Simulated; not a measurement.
# VF6Cs2Tl, a composed functional: a self-consistent calculation at fixed positions

Program: an electronic-structure code (development build), plane waves with its own PAW datasets. The cell is strained, with displaced atoms. It was generated, and needn't be a real material.

## Input

Lengths are in Å, energies in eV and positions fractional. Keys for the starting density, mixing and convergence are left out.

```yaml
crystal:
  lattice:
    - [-0.046492, 4.568374, 4.553328]
    - [4.511187, -0.021938, 4.528773]
    - [4.538429, 4.571061, -0.049179]
  atoms:
    - { symbol: V, position: [0.969383, 0.031178, 0.0039] }
    - { symbol: F, position: [0.813458, 0.204674, 0.203935] }
    - { symbol: F, position: [0.188205, 0.77791, 0.230393] }
    - { symbol: F, position: [0.242879, 0.790117, 0.765016] }
    - { symbol: F, position: [0.81585, 0.195511, 0.752447] }
    - { symbol: F, position: [0.241549, 0.222438, 0.729197] }
    - { symbol: F, position: [0.789409, 0.772448, 0.219292] }
    - { symbol: Cs, position: [0.239193, 0.27203, 0.228002] }
    - { symbol: Cs, position: [0.753578, 0.74744, 0.766182] }
    - { symbol: Tl, position: [0.486872, 0.470678, 0.501169] }
kpoints:
  mp_grid: { grid: [4, 4, 4], shift: [0.0, 0.5, 0.0] }
magnetization:
  spin_polarized: false
scf:
  occupations: { method: fermi_dirac, width: 0.0485 }
  lower_state_search: "off"
hamiltonian:
  pseudopotentials: { kind: paw }
  xc:
    exchange: { pbe: { weight: 1.0, kappa: 0.561, mu: 0.1813 } }
    correlation: lda
basis:
  ecutwfc: 420
```

## Result

- Free energy: -30658.2394 eV per cell, -3065.8239 eV per atom (its zero depends on the PAW datasets)
- Energy extrapolated to zero smearing: -30658.1574 eV per cell
- Valence electrons: 86
- k-points at the start of the run: 32
- Spin: not polarised

Electrons near each atom are the smooth valence density's integral over a sphere (radii in Å: V 1.40, F 0.96, Cs 1.40, Tl 1.40). The spheres may overlap, only waves up to 11 Å⁻¹ are summed, and the values aren't ionic charges.

| Atom | Electrons |
|---|---|
| V 1 | 13.03 |
| F 2 | 6.80 |
| F 3 | 6.70 |
| F 4 | 6.68 |
| F 5 | 6.72 |
| F 6 | 6.71 |
| F 7 | 6.69 |
| Cs 8 | 6.70 |
| Cs 9 | 6.70 |
| Tl 10 | 11.24 |

Long-wave Fourier components of the smooth valence density, as its integral over the cell times exp(-iG·r), in electrons:

| h k l | d, Å | Re | Im |
|---|---|---|---|
| 0 0 1 | 5.301 | 5.72 | 0.24 |
| 1 0 0 | 5.297 | 10.8 | 0.32 |
| 0 1 0 | 5.259 | 8.44 | -3.31 |
| 1 1 1 | 5.226 | 9.21 | -2.32 |
| 1 0 1 | 4.581 | 23.1 | 1.30 |
| 1 1 0 | 4.565 | 21.8 | 2.69 |
| 0 1 1 | 4.548 | 22.3 | 2.64 |
| 1 0 -1 | 3.248 | 12.7 | 7.53 |
| 0 1 -1 | 3.242 | 12.0 | -0.21 |
| 1 -1 0 | 3.234 | 14.7 | 4.54 |
| 2 1 1 | 3.225 | 13.7 | 0.27 |
| 1 1 2 | 3.220 | 12.1 | 1.78 |
| 1 2 1 | 3.196 | 12.7 | 2.56 |
| 1 1 -1 | 2.768 | -1.85 | -1.04 |

This state isn't known to be the ground state.
